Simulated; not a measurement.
# K2Li2Cr2O8, PBE +U: a self-consistent calculation at fixed positions

Program: an electronic-structure code (development build), plane waves with its own PAW datasets. The cell is a known structure type with other elements put in, at an estimated volume. It was generated, and needn't be a real material.

## Input

Lengths are in Å, energies in eV and positions fractional. Keys for the starting density, mixing and convergence are left out.

```yaml
crystal:
  lattice:
    - [5.41450575, 0.0, 0.0]
    - [-2.70725338, 4.68910321, 0.0]
    - [0.0, 0.0, 9.0658037]
  atoms:
    - { symbol: K, position: [0.0, 0.0, 0.0], spin: 0.0 }
    - { symbol: K, position: [0.0, 0.0, 0.5], spin: 0.0 }
    - { symbol: Li, position: [0.3333, 0.6667, 0.18], spin: 0.0 }
    - { symbol: Li, position: [0.6666, 0.3333, 0.68], spin: 0.0 }
    - { symbol: Cr, position: [0.3333, 0.6667, 0.792], spin: 3.0 }
    - { symbol: Cr, position: [0.6666, 0.3333, 0.292], spin: 3.0 }
    - { symbol: O, position: [0.3333, 0.6667, 0.969], spin: 0.0 }
    - { symbol: O, position: [0.6666, 0.3333, 0.469], spin: 0.0 }
    - { symbol: O, position: [0.409, 0.368, 0.2345], spin: 0.0 }
    - { symbol: O, position: [0.041, 0.409, 0.7345], spin: 0.0 }
    - { symbol: O, position: [0.632, 0.041, 0.2345], spin: 0.0 }
    - { symbol: O, position: [0.591, 0.632, 0.7345], spin: 0.0 }
    - { symbol: O, position: [0.959, 0.591, 0.2345], spin: 0.0 }
    - { symbol: O, position: [0.368, 0.959, 0.7345], spin: 0.0 }
kpoints:
  mp_grid: { grid: [4, 4, 2], shift: [0.0, 0.0, 0.5] }
magnetization:
  spin_polarized: true
scf:
  occupations: { method: cold, width: 0.0841 }
  lower_state_search: "off"
hamiltonian:
  pseudopotentials: { kind: paw }
  xc: pbe
  hubbard: { projectors: atomic, sites: [{ species: Cr, l: d, u_eff: 6.31 }] }
basis:
  ecutwfc: 420
```

## Result

- Free energy: -14773.3770 eV per cell, -1055.2412 eV per atom (its zero depends on the PAW datasets)
- Energy extrapolated to zero smearing: -14773.3770 eV per cell
- Valence electrons: 100
- k-points at the start of the run: 16
- Spin: collinear, with every site's spin moment under 0.01 μB

Electrons near each atom are the smooth valence density's integral over a sphere (radii in Å: K 1.40, Li 1.40, Cr 1.40, O 0.95). The spheres may overlap, only waves up to 11 Å⁻¹ are summed, and the values aren't ionic charges.

| Atom | Electrons |
|---|---|
| K 1 | 7.79 |
| K 2 | 7.79 |
| Li 3 | 3.78 |
| Li 4 | 3.78 |
| Cr 5 | 17.92 |
| Cr 6 | 17.92 |
| O 7 | 5.76 |
| O 8 | 5.76 |
| O 9 | 5.78 |
| O 10 | 5.78 |
| O 11 | 5.77 |
| O 12 | 5.78 |
| O 13 | 5.78 |
| O 14 | 5.78 |

Long-wave Fourier components of the smooth valence density, as its integral over the cell times exp(-iG·r), in electrons:

| h k l | d, Å | Re | Im |
|---|---|---|---|
| 0 1 0 | 4.689 | -11.6 | 0.00 |
| 1 -1 0 | 4.689 | -11.6 | -0.01 |
| 1 0 0 | 4.689 | -11.6 | -0.01 |
| 0 0 2 | 4.533 | -30.8 | 5.64 |
| 0 1 1 | 4.165 | -21.3 | 15.0 |
| 0 1 -1 | 4.165 | 21.3 | 15.0 |
| 1 -1 1 | 4.165 | -21.3 | 15.0 |
| 1 -1 -1 | 4.165 | 21.3 | 15.0 |
| 1 0 1 | 4.165 | 21.3 | -15.0 |
| 1 0 -1 | 4.165 | -21.3 | -15.0 |
| 0 1 2 | 3.259 | 21.1 | -4.15 |
| 0 1 -2 | 3.259 | 21.1 | 4.15 |
| 1 -1 2 | 3.259 | 21.1 | -4.15 |
| 1 -1 -2 | 3.259 | 21.1 | 4.16 |

This state isn't known to be the ground state.
